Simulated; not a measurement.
# N2Ti2I2, a composed functional: a self-consistent calculation at fixed positions

Program: an electronic-structure code (development build), plane waves with its own PAW datasets. The cell matches entry 1537488 of the Crystallography Open Database, at 1.032 times its volume per atom.

## Input

Lengths are in Å, energies in eV and positions fractional. Keys for the starting density, mixing and convergence are left out.

```yaml
crystal:
  lattice:
    - [3.982344, 0.0, 0.0]
    - [0.0, 3.551875, 0.0]
    - [0.0, 0.0, 9.048944]
  atoms:
    - { symbol: "N", position: [0.0, 0.0, 0.97], spin: 0.0 }
    - { symbol: "N", position: [0.5, 0.5, 0.03], spin: 0.0 }
    - { symbol: Ti, position: [0.0, 0.5, 0.08], spin: 1.0 }
    - { symbol: Ti, position: [0.5, 0.0, 0.92], spin: 1.0 }
    - { symbol: I, position: [0.0, 0.0, 0.315], spin: 0.0 }
    - { symbol: I, position: [0.5, 0.5, 0.685], spin: 0.0 }
kpoints:
  mp_grid: { grid: [3, 3, 1], shift: [0, 0, 0] }
magnetization:
  spin_polarized: true
scf:
  occupations: { method: cold, width: 0.0557 }
hamiltonian:
  pseudopotentials: { kind: paw }
  xc:
    exchange: pbe
    correlation: pbe
    exx: { coeff: 0.385, omega: 0.282 }
basis:
  ecutwfc: 420
```

## Result

The hybrid ran on the mesh above. Its free energy and density were then corrected to a 5×5×2 mesh, by adding the change that a PBE run showed between the two meshes.

- Free energy: -20813.0759 eV per cell, -3468.8460 eV per atom (its zero depends on the PAW datasets)
- Valence electrons: 68
- k-points at the start of the run: 4
- Spin: collinear, with every site's spin moment under 0.01 μB

Electrons near each atom are the smooth valence density's integral over a sphere (radii in Å: N 1.02, Ti 1.40, I 1.40). The spheres may overlap, only waves up to 11 Å⁻¹ are summed, and the values aren't ionic charges.

| Atom | Electrons |
|---|---|
| N 1 | 5.02 |
| N 2 | 5.02 |
| Ti 3 | 11.29 |
| Ti 4 | 11.29 |
| I 5 | 15.18 |
| I 6 | 15.18 |

Long-wave Fourier components of the smooth valence density, as its integral over the cell times exp(-iG·r), in electrons:

| h k l | d, Å | Re | Im |
|---|---|---|---|
| 0 0 1 | 9.049 | 16.3 | 0.00 |
| 0 0 2 | 4.524 | -0.35 | 0.00 |
| 1 0 1 | 3.645 | 0.00 | -27.8 |
| 1 0 -1 | 3.645 | 0.00 | 27.8 |
| 0 1 1 | 3.306 | 0.00 | -11.4 |
| 0 1 -1 | 3.306 | 0.00 | 11.4 |
| 0 0 3 | 3.016 | 26.0 | 0.00 |
| 1 0 2 | 2.989 | 0.00 | 5.18 |
| 1 0 -2 | 2.989 | 0.00 | -5.18 |
| 0 1 2 | 2.794 | 0.00 | 27.6 |
| 0 1 -2 | 2.794 | 0.00 | -27.6 |
| 1 1 0 | 2.651 | 11.5 | 0.00 |
| 1 -1 0 | 2.651 | 11.5 | 0.00 |
| 1 1 1 | 2.544 | -11.7 | 0.00 |

This state isn't known to be the ground state.
